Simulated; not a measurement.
# Ba11O12, r2SCAN: a self-consistent calculation at fixed positions

Program: an electronic-structure code (development build), plane waves with its own PAW datasets. The cell is a crystal's, with a point defect. It was generated, and needn't be a real material.

## Input

Lengths are in Å, energies in eV and positions fractional. Keys for the starting density, mixing and convergence are left out.

```yaml
crystal:
  lattice:
    - [0.0, 5.60436668, 5.60436668]
    - [5.60436668, 0.0, 5.60436668]
    - [8.40655001, 8.40655001, 0.0]
  atoms:
    - { symbol: Ba, position: [0.0, 0.0, 0.333333333] }
    - { symbol: Ba, position: [0.0, 0.0, 0.666666667] }
    - { symbol: Ba, position: [0.0, 0.5, 0.0] }
    - { symbol: Ba, position: [0.0, 0.5, 0.333333333] }
    - { symbol: Ba, position: [0.0, 0.5, 0.666666667] }
    - { symbol: Ba, position: [0.5, 0.0, 0.0] }
    - { symbol: Ba, position: [0.5, 0.0, 0.333333333] }
    - { symbol: Ba, position: [0.5, 0.0, 0.666666667] }
    - { symbol: Ba, position: [0.5, 0.5, 0.0] }
    - { symbol: Ba, position: [0.5, 0.5, 0.333333333] }
    - { symbol: Ba, position: [0.5, 0.5, 0.666666667] }
    - { symbol: O, position: [0.25, 0.25, 0.166666667] }
    - { symbol: O, position: [0.25, 0.25, 0.5] }
    - { symbol: O, position: [0.25, 0.25, 0.833333333], spin: 0.1667 }
    - { symbol: O, position: [0.25, 0.75, 0.166666667], spin: 0.1667 }
    - { symbol: O, position: [0.25, 0.75, 0.5] }
    - { symbol: O, position: [0.25, 0.75, 0.833333333], spin: 0.1667 }
    - { symbol: O, position: [0.75, 0.25, 0.166666667], spin: 0.1667 }
    - { symbol: O, position: [0.75, 0.25, 0.5] }
    - { symbol: O, position: [0.75, 0.25, 0.833333333], spin: 0.1667 }
    - { symbol: O, position: [0.75, 0.75, 0.166666667], spin: 0.1667 }
    - { symbol: O, position: [0.75, 0.75, 0.5] }
    - { symbol: O, position: [0.75, 0.75, 0.833333333] }
kpoints:
  mp_grid: { grid: [3, 3, 2], shift: [0.5, 0.5, 0.5] }
magnetization:
  spin_polarized: true
scf:
  occupations: { method: gaussian, width: 0.089 }
hamiltonian:
  pseudopotentials: { kind: paw }
  xc: r2scan
basis:
  ecutwfc: 500
total_charge: -1
```

## Result

- Free energy: -72451.5113 eV per cell, -3150.0657 eV per atom (its zero depends on the PAW datasets)
- Energy extrapolated to zero smearing: -72451.4858 eV per cell
- Valence electrons: 183
- k-points at the start of the run: 6
- Spin: collinear
- Total spin moment of the cell: about 1.0 μB

Electrons near each atom are the smooth valence density's integral over a sphere (radii in Å: Ba 1.40, O 0.95). The spheres may overlap, only waves up to 11 Å⁻¹ are summed, and the values aren't ionic charges. The spin moments are the program's own, from other spheres that don't overlap.

| Atom | Electrons | Spin moment, μB |
|---|---|---|
| Ba 1 | 7.40 | 0.00 |
| Ba 2 | 7.40 | 0.00 |
| Ba 3 | 7.39 | 0.00 |
| Ba 4 | 7.40 | 0.00 |
| Ba 5 | 7.40 | 0.00 |
| Ba 6 | 7.39 | 0.00 |
| Ba 7 | 7.40 | 0.00 |
| Ba 8 | 7.40 | 0.00 |
| Ba 9 | 7.39 | 0.00 |
| Ba 10 | 7.40 | 0.01 |
| Ba 11 | 7.40 | 0.01 |
| O 12 | 5.61 | 0.00 |
| O 13 | 5.61 | 0.01 |
| O 14 | 5.55 | 0.17 |
| O 15 | 5.55 | 0.17 |
| O 16 | 5.61 | 0.03 |
| O 17 | 5.55 | 0.17 |
| O 18 | 5.55 | 0.17 |
| O 19 | 5.61 | 0.03 |
| O 20 | 5.55 | 0.17 |
| O 21 | 5.55 | 0.17 |
| O 22 | 5.61 | 0.01 |
| O 23 | 5.61 | 0.00 |

Long-wave Fourier components of the smooth valence density, as its integral over the cell times exp(-iG·r), in electrons:

| h k l | d, Å | Re | Im |
|---|---|---|---|
| 0 0 1 | 9.707 | -8.60 | 0.00 |
| 1 1 1 | 6.864 | -7.66 | 0.00 |
| 0 1 0 | 6.471 | -7.45 | 0.00 |
| 1 0 0 | 6.471 | -7.45 | 0.00 |
| 0 1 1 | 6.471 | -7.44 | 0.00 |
| 1 0 1 | 6.471 | -7.44 | 0.00 |
| 1 1 0 | 5.604 | -6.86 | 0.00 |
| 1 1 2 | 5.604 | -6.87 | 0.00 |
| 0 0 2 | 4.854 | -6.19 | 0.00 |
| 0 1 -1 | 4.709 | -6.01 | 0.00 |
| 1 0 -1 | 4.709 | -6.01 | 0.00 |
| 0 1 2 | 4.709 | -6.01 | 0.00 |
| 1 0 2 | 4.709 | -6.01 | 0.00 |
| 1 -1 0 | 3.963 | -5.07 | 0.00 |

This state isn't known to be the ground state.
